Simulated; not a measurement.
# Ca4Si6Ag2, PBE: a self-consistent calculation at fixed positions

Program: an electronic-structure code (development build), plane waves with its own PAW datasets. The cell is strained, with displaced atoms. It was generated, and needn't be a real material.

## Input

Lengths are in Å, energies in eV and positions fractional. Keys for the starting density, mixing and convergence are left out.

```yaml
crystal:
  lattice:
    - [-4.177613, 7.1834, -0.000589]
    - [4.119604, -0.033871, 4.260264]
    - [4.080413, 7.127239, -0.018686]
  atoms:
    - { symbol: Ca, position: [0.264551, 0.5062, 0.736587] }
    - { symbol: Ca, position: [0.799463, 0.510856, 0.23803] }
    - { symbol: Ca, position: [0.272199, 0.551763, 0.233972] }
    - { symbol: Ca, position: [0.781376, 0.499364, 0.705082] }
    - { symbol: Si, position: [0.821944, 0.038357, 0.341998] }
    - { symbol: Si, position: [0.170165, 0.015653, 0.65384] }
    - { symbol: Si, position: [0.725466, 0.041844, 0.084389] }
    - { symbol: Si, position: [0.351211, 0.037755, 0.796194] }
    - { symbol: Si, position: [0.155579, 0.977463, 0.199431] }
    - { symbol: Si, position: [0.830131, 0.990493, 0.851942] }
    - { symbol: Ag, position: [0.680651, 0.001666, 0.645173] }
    - { symbol: Ag, position: [0.29604, 0.98476, 0.333805] }
kpoints:
  mp_grid: { grid: [3, 4, 4], shift: [0.5, 0.0, 0.5] }
magnetization:
  spin_polarized: false
scf:
  occupations: { method: cold, width: 0.0115 }
  lower_state_search: "off"
hamiltonian:
  pseudopotentials: { kind: paw }
  xc: pbe
basis:
  ecutwfc: 420
```

## Result

- Free energy: -26262.7482 eV per cell, -2188.5623 eV per atom (its zero depends on the PAW datasets)
- Energy extrapolated to zero smearing: -26262.7480 eV per cell
- Valence electrons: 102
- k-points at the start of the run: 24
- Spin: not polarised

Electrons near each atom are the smooth valence density's integral over a sphere (radii in Å: Ca 1.40, Si 1.40, Ag 1.40). The spheres may overlap, only waves up to 11 Å⁻¹ are summed, and the values aren't ionic charges.

| Atom | Electrons |
|---|---|
| Ca 1 | 8.46 |
| Ca 2 | 8.51 |
| Ca 3 | 8.48 |
| Ca 4 | 8.53 |
| Si 5 | 3.86 |
| Si 6 | 3.51 |
| Si 7 | 3.76 |
| Si 8 | 3.40 |
| Si 9 | 4.13 |
| Si 10 | 3.92 |
| Ag 11 | 18.55 |
| Ag 12 | 18.59 |

Long-wave Fourier components of the smooth valence density, as its integral over the cell times exp(-iG·r), in electrons:

| h k l | d, Å | Re | Im |
|---|---|---|---|
| 1 0 1 | 7.155 | -17.3 | -4.46 |
| 1 0 0 | 5.509 | -6.14 | -0.58 |
| 1 -1 0 | 5.495 | -15.4 | 0.06 |
| 0 0 1 | 5.478 | -17.4 | -0.72 |
| 0 1 1 | 5.450 | -9.79 | -0.95 |
| 0 1 0 | 4.269 | 15.1 | 2.97 |
| 1 -1 -1 | 4.129 | 26.4 | -0.34 |
| 2 -1 1 | 3.736 | 23.3 | 6.54 |
| 2 0 1 | 3.736 | 26.9 | 5.77 |
| 1 0 2 | 3.707 | 24.6 | 9.08 |
| 1 1 2 | 3.694 | 21.8 | 8.73 |
| 1 -1 1 | 3.671 | -13.9 | 3.32 |
| 1 1 1 | 3.662 | -16.1 | -2.95 |
| 2 -1 0 | 3.597 | -2.06 | -8.57 |

This state isn't known to be the ground state.
